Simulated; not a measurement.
# SeBrBi2O4, a composed functional: a self-consistent calculation at fixed positions

Program: an electronic-structure code (development build), plane waves with its own PAW datasets. The cell is a crystal's, with a point defect. It was generated, and needn't be a real material.

## Input

Lengths are in Å, energies in eV and positions fractional. Keys for the starting density, mixing and convergence are left out.

```yaml
crystal:
  lattice:
    - [3.775279, -0.072139, -0.009247]
    - [-0.072139, 3.941225, -0.005467]
    - [-0.022784, -0.01347, 9.332158]
  atoms:
    - { symbol: Se, position: [0.00539, 0.053828, 0.483428] }
    - { symbol: Br, position: [0.036598, 0.959843, 0.005122] }
    - { symbol: Bi, position: [0.535379, 0.495246, 0.7425] }
    - { symbol: Bi, position: [0.58989, 0.459448, 0.271249] }
    - { symbol: O, position: [0.505311, 0.002654, 0.873794] }
    - { symbol: O, position: [0.040531, 0.567374, 0.857547] }
    - { symbol: O, position: [0.466468, 0.004727, 0.148815] }
    - { symbol: O, position: [0.024888, 0.534676, 0.143898] }
kpoints:
  mp_grid: { grid: [5, 5, 2], shift: [0.5, 0.5, 0.0] }
magnetization:
  spin_polarized: false
scf:
  occupations: { method: fermi_dirac, width: 0.0524 }
  lower_state_search: "off"
hamiltonian:
  pseudopotentials: { kind: paw }
  xc:
    exchange: { pbe: { weight: 1.0, kappa: 0.656, mu: 0.1927 } }
    correlation: lda
basis:
  ecutwfc: 420
```

## Result

- Free energy: -35463.6674 eV per cell, -4432.9584 eV per atom (its zero depends on the PAW datasets)
- Energy extrapolated to zero smearing: -35463.6422 eV per cell
- Valence electrons: 77
- k-points at the start of the run: 26
- Spin: not polarised

Electrons near each atom are the smooth valence density's integral over a sphere (radii in Å: Se 1.40, Br 1.40, Bi 1.40, O 0.95). The spheres may overlap, only waves up to 11 Å⁻¹ are summed, and the values aren't ionic charges.

| Atom | Electrons |
|---|---|
| Se 1 | 14.88 |
| Br 2 | 5.99 |
| Bi 3 | 12.71 |
| Bi 4 | 12.82 |
| O 5 | 5.59 |
| O 6 | 5.67 |
| O 7 | 5.60 |
| O 8 | 5.65 |

Long-wave Fourier components of the smooth valence density, as its integral over the cell times exp(-iG·r), in electrons:

| h k l | d, Å | Re | Im |
|---|---|---|---|
| 0 0 1 | 9.332 | 3.32 | -2.30 |
| 0 0 2 | 4.666 | -7.78 | 4.62 |
| 0 1 0 | 3.939 | -3.21 | -3.12 |
| 1 0 0 | 3.773 | -1.51 | 3.07 |
| 0 1 -1 | 3.633 | -2.54 | 8.75 |
| 0 1 1 | 3.625 | -8.95 | 5.11 |
| 1 0 -1 | 3.504 | -9.56 | -0.51 |
| 1 0 1 | 3.492 | -5.30 | -5.07 |
| 0 0 3 | 3.111 | -19.3 | -2.53 |
| 0 1 -2 | 3.014 | 28.0 | -2.66 |
| 0 1 2 | 3.006 | 28.7 | -0.33 |
| 1 0 -2 | 2.941 | 27.6 | -6.50 |
| 1 0 2 | 2.927 | 24.6 | -5.04 |
| 1 -1 0 | 2.777 | 6.97 | -6.84 |

This state isn't known to be the ground state.
